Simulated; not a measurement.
# TeS3, a composed functional: a self-consistent calculation at fixed positions

Program: an electronic-structure code (development build), plane waves with its own PAW datasets. The system is an isolated atom, molecule or cluster in a periodic box.

## Input

Lengths are in Å, energies in eV and positions fractional. Keys for the starting density, mixing and convergence are left out.

```yaml
crystal:
  lattice:
    - [11.548482, 0.0, 0.0]
    - [0.0, 11.389034, 0.0]
    - [0.0, 0.0, 9.499189]
  atoms:
    - { symbol: Te, position: [0.530101729, 0.472935022, 0.490667778], spin: 2.0 }
    - { symbol: S, position: [0.356015041, 0.423778629, 0.406970303], spin: 0.0 }
    - { symbol: S, position: [0.643984959, 0.338582645, 0.593029697], spin: 0.0 }
    - { symbol: S, position: [0.595735148, 0.661417355, 0.462965629], spin: 0.0 }
kpoints:
  mp_grid: { grid: [1, 1, 1], shift: [0.0, 0.0, 0.0] }
magnetization:
  spin_polarized: true
scf:
  occupations: { method: fermi_dirac }
hamiltonian:
  pseudopotentials: { kind: paw }
  xc: { exchange: r2scan, correlation: pbe }
basis:
  ecutwfc: 500
```

## Result

- Free energy: -9708.9915 eV per cell, -2427.2479 eV per atom (its zero depends on the PAW datasets)
- Energy extrapolated to zero smearing: -9708.9914 eV per cell
- Valence electrons: 34
- k-points at the start of the run: 1
- Spin: collinear, with every site's spin moment under 0.01 μB

Electrons near each atom are the smooth valence density's integral over a sphere (radii in Å: Te 1.40, S 1.32). The spheres may overlap, only waves up to 11 Å⁻¹ are summed, and the values aren't ionic charges.

| Atom | Electrons |
|---|---|
| Te 1 | 14.24 |
| S 2 | 5.24 |
| S 3 | 5.23 |
| S 4 | 5.18 |

Long-wave Fourier components of the smooth valence density, as its integral over the cell times exp(-iG·r), in electrons:

| h k l | d, Å | Re | Im |
|---|---|---|---|
| 1 0 0 | 11.549 | -26.6 | 6.05 |
| 0 1 0 | 11.389 | -25.9 | -5.13 |
| 0 0 1 | 9.499 | -29.5 | -2.15 |
| 1 1 0 | 8.109 | 20.5 | 0.18 |
| 1 -1 0 | 8.109 | 21.5 | -5.82 |
| 1 0 1 | 7.336 | 19.8 | -3.68 |
| 1 0 -1 | 7.336 | 27.2 | -7.38 |
| 0 1 1 | 7.295 | 24.8 | 6.26 |
| 0 1 -1 | 7.295 | 20.8 | 1.30 |
| 1 1 1 | 6.168 | -16.9 | 1.93 |
| 1 1 -1 | 6.168 | -19.4 | -0.77 |
| 1 -1 1 | 6.168 | -15.4 | -0.09 |
| 1 -1 -1 | 6.168 | -23.3 | 10.2 |
| 2 0 0 | 5.774 | 11.8 | -9.24 |

This state isn't known to be the ground state.
